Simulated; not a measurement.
# Cl2Ge4, LDA: a self-consistent calculation at fixed positions

Program: an electronic-structure code (development build), plane waves with its own PAW datasets. The cell is a known structure type with other elements put in, then strained and with its atoms displaced. It was generated, and needn't be a real material.

## Input

Lengths are in Å, energies in eV and positions fractional. Keys for the starting density, mixing and convergence are left out.

```yaml
crystal:
  lattice:
    - [-2.519054, 2.676281, 3.666962]
    - [5.050565, 0.058358, -0.034288]
    - [2.58264, 2.900594, -3.788223]
  atoms:
    - { symbol: Cl, position: [0.380802, 0.138568, 0.122501] }
    - { symbol: Cl, position: [0.633473, 0.845148, 0.932915] }
    - { symbol: Ge, position: [0.004898, 0.993439, 0.49124] }
    - { symbol: Ge, position: [0.979508, 0.500407, 0.50233] }
    - { symbol: Ge, position: [0.507389, 0.484911, 0.499808] }
    - { symbol: Ge, position: [0.975796, 0.459998, 0.995893] }
kpoints:
  mp_grid: { grid: [4, 4, 4], shift: [0.5, 0.0, 0.0] }
magnetization:
  spin_polarized: false
scf:
  occupations: { method: fermi_dirac }
  lower_state_search: "off"
hamiltonian:
  pseudopotentials: { kind: paw }
  xc: lda
basis:
  ecutwfc: 420
```

## Result

- Free energy: -18949.4056 eV per cell, -3158.2343 eV per atom (its zero depends on the PAW datasets)
- Energy extrapolated to zero smearing: -18949.3448 eV per cell
- Valence electrons: 70
- k-points at the start of the run: 32
- Spin: not polarised

Electrons near each atom are the smooth valence density's integral over a sphere (radii in Å: Cl 1.28, Ge 1.40). The spheres may overlap, only waves up to 11 Å⁻¹ are summed, and the values aren't ionic charges.

| Atom | Electrons |
|---|---|
| Cl 1 | 6.17 |
| Cl 2 | 6.17 |
| Ge 3 | 13.07 |
| Ge 4 | 13.05 |
| Ge 5 | 12.92 |
| Ge 6 | 12.79 |

Long-wave Fourier components of the smooth valence density, as its integral over the cell times exp(-iG·r), in electrons:

| h k l | d, Å | Re | Im |
|---|---|---|---|
| 0 0 1 | 4.551 | -14.8 | -1.66 |
| 1 0 0 | 4.363 | 15.6 | 3.68 |
| 1 -1 -1 | 4.199 | -15.7 | 6.57 |
| 0 1 0 | 4.149 | -16.0 | -3.06 |
| 0 1 1 | 3.784 | 0.90 | -3.20 |
| 1 0 -1 | 3.708 | -1.65 | -0.01 |
| 1 -1 0 | 3.700 | 1.30 | -2.75 |
| 1 0 1 | 2.786 | -6.19 | 1.23 |
| 1 -1 -2 | 2.702 | 5.68 | -1.64 |
| 0 1 -1 | 2.645 | 5.62 | 0.31 |
| 1 1 0 | 2.598 | -4.84 | -4.12 |
| 2 -1 -1 | 2.594 | -6.06 | 1.73 |
| 1 -2 -1 | 2.525 | 4.74 | -4.99 |
| 0 1 2 | 2.369 | -18.4 | -1.04 |

This state isn't known to be the ground state.
